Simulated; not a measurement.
# ReZnSr2O6, r2SCAN +U with spin-orbit coupling: a self-consistent calculation at fixed positions

Program: an electronic-structure code (development build), plane waves with its own PAW datasets. The cell is a known structure type with other elements put in, at an estimated volume. It was generated, and needn't be a real material.

## Input

Lengths are in Å, energies in eV and positions fractional. Keys for the starting density, mixing and convergence are left out.

```yaml
crystal:
  lattice:
    - [0.0, 4.0306092, 4.0306092]
    - [4.0306092, 0.0, 4.0306092]
    - [4.0306092, 4.0306092, 0.0]
  atoms:
    - { symbol: Re, position: [0.0, 0.0, 0.0] }
    - { symbol: Zn, position: [0.5, 0.5, 0.5] }
    - { symbol: Sr, position: [0.25, 0.25, 0.25] }
    - { symbol: Sr, position: [0.75, 0.75, 0.75] }
    - { symbol: O, position: [0.76298754, 0.23701246, 0.23701246] }
    - { symbol: O, position: [0.23701246, 0.76298754, 0.76298754] }
    - { symbol: O, position: [0.23701246, 0.76298754, 0.23701246] }
    - { symbol: O, position: [0.76298754, 0.23701246, 0.76298754] }
    - { symbol: O, position: [0.23701246, 0.23701246, 0.76298754] }
    - { symbol: O, position: [0.76298754, 0.76298754, 0.23701246] }
kpoints:
  mp_grid: { grid: [4, 4, 4], shift: [0.0, 0.0, 0.0] }
magnetization:
  noncollinear: true
  spin_orbit: true
scf:
  occupations: { method: fermi_dirac }
hamiltonian:
  pseudopotentials: { kind: paw_fr }
  xc: r2scan
  hubbard:
    projectors: all-electron-ortho-atomic
    sites: [{ species: Re, l: d, u_eff: 3.5 }]
basis:
  ecutwfc: 500
```

## Result

- Free energy: -24696.5892 eV per cell, -2469.6589 eV per atom (its zero depends on the PAW datasets)
- Energy extrapolated to zero smearing: -24696.5295 eV per cell
- Valence electrons: 83
- k-points at the start of the run: 36 (the crystal's symmetry wasn't imposed)
- Spin: spinor wavefunctions, with every site's spin moment under 0.01 μB

Electrons near each atom are the smooth valence density's integral over a sphere (radii in Å: Re 1.40, Zn 1.40, Sr 1.40, O 0.95). The spheres may overlap, only waves up to 11 Å⁻¹ are summed, and the values aren't ionic charges.

| Atom | Electrons |
|---|---|
| Re 1 | 14.71 |
| Zn 2 | 11.39 |
| Sr 3 | 7.95 |
| Sr 4 | 7.95 |
| O 5 | 5.77 |
| O 6 | 5.77 |
| O 7 | 5.77 |
| O 8 | 5.77 |
| O 9 | 5.77 |
| O 10 | 5.77 |

Eigenvalues of the Hubbard occupation matrices (spin and orbital together):

- Re 1 5d: 0.37 0.37 0.40 0.40 0.41 0.41 0.45 0.45 0.71 0.71

Long-wave Fourier components of the smooth valence density, as its integral over the cell times exp(-iG·r), in electrons:

| h k l | d, Å | Re | Im |
|---|---|---|---|
| 0 0 1 | 4.654 | 3.71 | 0.00 |
| 0 1 0 | 4.654 | 3.71 | 0.00 |
| 1 0 0 | 4.654 | 3.71 | 0.00 |
| 1 1 1 | 4.654 | 3.71 | 0.00 |
| 0 1 1 | 4.031 | 18.0 | 0.00 |
| 1 0 1 | 4.031 | 18.0 | 0.00 |
| 1 1 0 | 4.031 | 17.9 | 0.00 |
| 1 2 1 | 2.850 | 15.8 | 0.00 |
| 2 1 1 | 2.850 | 15.8 | 0.00 |
| 0 1 -1 | 2.850 | 15.8 | 0.00 |
| 1 0 -1 | 2.850 | 15.8 | 0.00 |
| 1 1 2 | 2.850 | 15.8 | 0.00 |
| 1 -1 0 | 2.850 | 15.8 | 0.00 |
| 0 1 2 | 2.430 | -1.85 | 0.00 |

A later search on this cell and these settings reached a state 33 meV per atom lower, so the state above isn't the ground state.
